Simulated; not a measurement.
# H6Cs2Be2, PBE: a self-consistent calculation at fixed positions

Program: an electronic-structure code (development build), plane waves with its own PAW datasets. The cell is strained, with displaced atoms. It was generated, and needn't be a real material.

## Input

Lengths are in Å, energies in eV and positions fractional. Keys for the starting density, mixing and convergence are left out.

```yaml
crystal:
  lattice:
    - [5.06579, -0.008548, -0.083413]
    - [-0.009955, 5.80644, 0.041437]
    - [-2.527712, 0.056153, 7.348649]
  atoms:
    - { symbol: H, position: [0.933285, 0.253956, 0.649378] }
    - { symbol: H, position: [0.112215, 0.754909, 0.365807] }
    - { symbol: Cs, position: [0.198572, 0.780939, 0.796405] }
    - { symbol: Cs, position: [0.833731, 0.253206, 0.244029] }
    - { symbol: H, position: [0.712943, 0.441877, 0.828302] }
    - { symbol: H, position: [0.293303, 0.953724, 0.156254] }
    - { symbol: H, position: [0.329407, 0.562726, 0.174028] }
    - { symbol: H, position: [0.726906, 0.06175, 0.840563] }
    - { symbol: Be, position: [0.760283, 0.244413, 0.761904] }
    - { symbol: Be, position: [0.245828, 0.740078, 0.241377] }
kpoints:
  mp_grid: { grid: [4, 3, 3], shift: [0.5, 0.0, 0.0] }
magnetization:
  spin_polarized: false
scf:
  occupations: { method: fermi_dirac }
  lower_state_search: "off"
hamiltonian:
  pseudopotentials: { kind: paw }
  xc: pbe
basis:
  ecutwfc: 420
```

## Result

- Free energy: -11623.0338 eV per cell, -1162.3034 eV per atom (its zero depends on the PAW datasets)
- Energy extrapolated to zero smearing: -11623.0338 eV per cell
- Valence electrons: 28
- k-points at the start of the run: 18
- Spin: not polarised

Electrons near each atom are the smooth valence density's integral over a sphere (radii in Å: H 0.66, Cs 1.40, Be 1.31). The spheres may overlap, only waves up to 11 Å⁻¹ are summed, and the values aren't ionic charges.

| Atom | Electrons |
|---|---|
| H 1 | 0.69 |
| H 2 | 0.71 |
| Cs 3 | 6.69 |
| Cs 4 | 6.69 |
| H 5 | 0.73 |
| H 6 | 0.69 |
| H 7 | 0.74 |
| H 8 | 0.76 |
| Be 9 | 2.49 |
| Be 10 | 2.38 |

Long-wave Fourier components of the smooth valence density, as its integral over the cell times exp(-iG·r), in electrons:

| h k l | d, Å | Re | Im |
|---|---|---|---|
| 0 0 1 | 7.306 | 3.39 | -0.20 |
| 0 1 0 | 5.806 | 1.10 | -0.20 |
| 1 0 -1 | 4.810 | -4.53 | -0.53 |
| 1 0 0 | 4.763 | 5.30 | -0.60 |
| 0 1 1 | 4.577 | -5.05 | 2.29 |
| 0 1 -1 | 4.514 | 5.91 | 0.02 |
| 1 -1 -1 | 3.718 | -4.37 | -0.67 |
| 1 1 -1 | 3.690 | 3.29 | -0.24 |
| 1 1 0 | 3.685 | 12.1 | -2.02 |
| 1 -1 0 | 3.680 | -11.1 | 0.25 |
| 0 0 2 | 3.653 | -11.6 | 2.11 |
| 1 0 -2 | 3.539 | -3.02 | -1.11 |
| 1 0 1 | 3.484 | 0.49 | -0.98 |
| 0 1 2 | 3.112 | -2.54 | 1.07 |

This state isn't known to be the ground state.
